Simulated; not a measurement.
# S4Sr2Ni2, PBE with spin-orbit coupling: a self-consistent calculation at fixed positions

Program: an electronic-structure code (development build), plane waves with its own PAW datasets. The cell is a known structure type with other elements put in, then strained and with its atoms displaced. It was generated, and needn't be a real material.

## Input

Lengths are in Å, energies in eV and positions fractional. Keys for the starting density, mixing and convergence are left out.

```yaml
crystal:
  lattice:
    - [4.272342, -0.007782, 0.009642]
    - [-0.007782, 4.2958, 0.02391]
    - [0.019355, 0.047999, 8.4437]
  atoms:
    - { symbol: S, position: [0.785928, 0.272616, 0.508961] }
    - { symbol: S, position: [0.226518, 0.755534, 0.514422] }
    - { symbol: S, position: [0.246202, 0.212746, 0.160112] }
    - { symbol: S, position: [0.777303, 0.712843, 0.845901] }
    - { symbol: Sr, position: [0.246887, 0.243384, 0.794353] }
    - { symbol: Sr, position: [0.735231, 0.814003, 0.193795] }
    - { symbol: Ni, position: [0.234274, 0.244384, 0.420679], spin: 2, spin_axis: [0.59746, -0.47949, -0.64275] }
    - { symbol: Ni, position: [0.786516, 0.747495, 0.573488], spin: 2, spin_axis: [0.59746, -0.47949, -0.64275] }
kpoints:
  mp_grid: { grid: [4, 4, 2], shift: [0.0, 0.5, 0.5] }
magnetization:
  noncollinear: true
  spin_orbit: true
scf:
  occupations: { method: fermi_dirac, width: 0.0172 }
hamiltonian:
  pseudopotentials: { kind: paw_fr }
  xc: pbe
basis:
  ecutwfc: 420
```

## Result

- Free energy: -22386.1164 eV per cell, -2798.2645 eV per atom (its zero depends on the PAW datasets)
- Energy extrapolated to zero smearing: -22386.1147 eV per cell
- Valence electrons: 80
- k-points at the start of the run: 32
- Spin: spinor wavefunctions, with every site's spin moment under 0.01 μB

Electrons near each atom are the smooth valence density's integral over a sphere (radii in Å: S 1.32, Sr 1.40, Ni 1.38). The spheres may overlap, only waves up to 11 Å⁻¹ are summed, and the values aren't ionic charges.

| Atom | Electrons |
|---|---|
| S 1 | 5.74 |
| S 2 | 5.81 |
| S 3 | 5.46 |
| S 4 | 5.39 |
| Sr 5 | 8.05 |
| Sr 6 | 8.08 |
| Ni 7 | 18.22 |
| Ni 8 | 18.47 |

Long-wave Fourier components of the smooth valence density, as its integral over the cell times exp(-iG·r), in electrons:

| h k l | d, Å | Re | Im |
|---|---|---|---|
| 0 0 1 | 8.443 | -29.9 | 0.32 |
| 0 1 0 | 4.296 | 2.71 | -0.44 |
| 1 0 0 | 4.272 | 6.89 | -0.50 |
| 0 0 2 | 4.222 | 12.0 | -1.15 |
| 0 1 1 | 3.846 | -8.25 | -3.72 |
| 1 0 1 | 3.819 | -13.9 | 2.58 |
| 0 1 -1 | 3.811 | 10.2 | 3.88 |
| 1 0 -1 | 3.805 | 3.04 | -1.40 |
| 1 -1 0 | 3.035 | 35.5 | -2.27 |
| 0 1 2 | 3.028 | 21.0 | 0.02 |
| 1 1 0 | 3.024 | -36.1 | 0.67 |
| 1 0 2 | 3.010 | 25.8 | 0.48 |
| 1 0 -2 | 2.996 | -18.5 | 2.02 |
| 0 1 -2 | 2.994 | -24.5 | 3.34 |

This state isn't known to be the ground state.
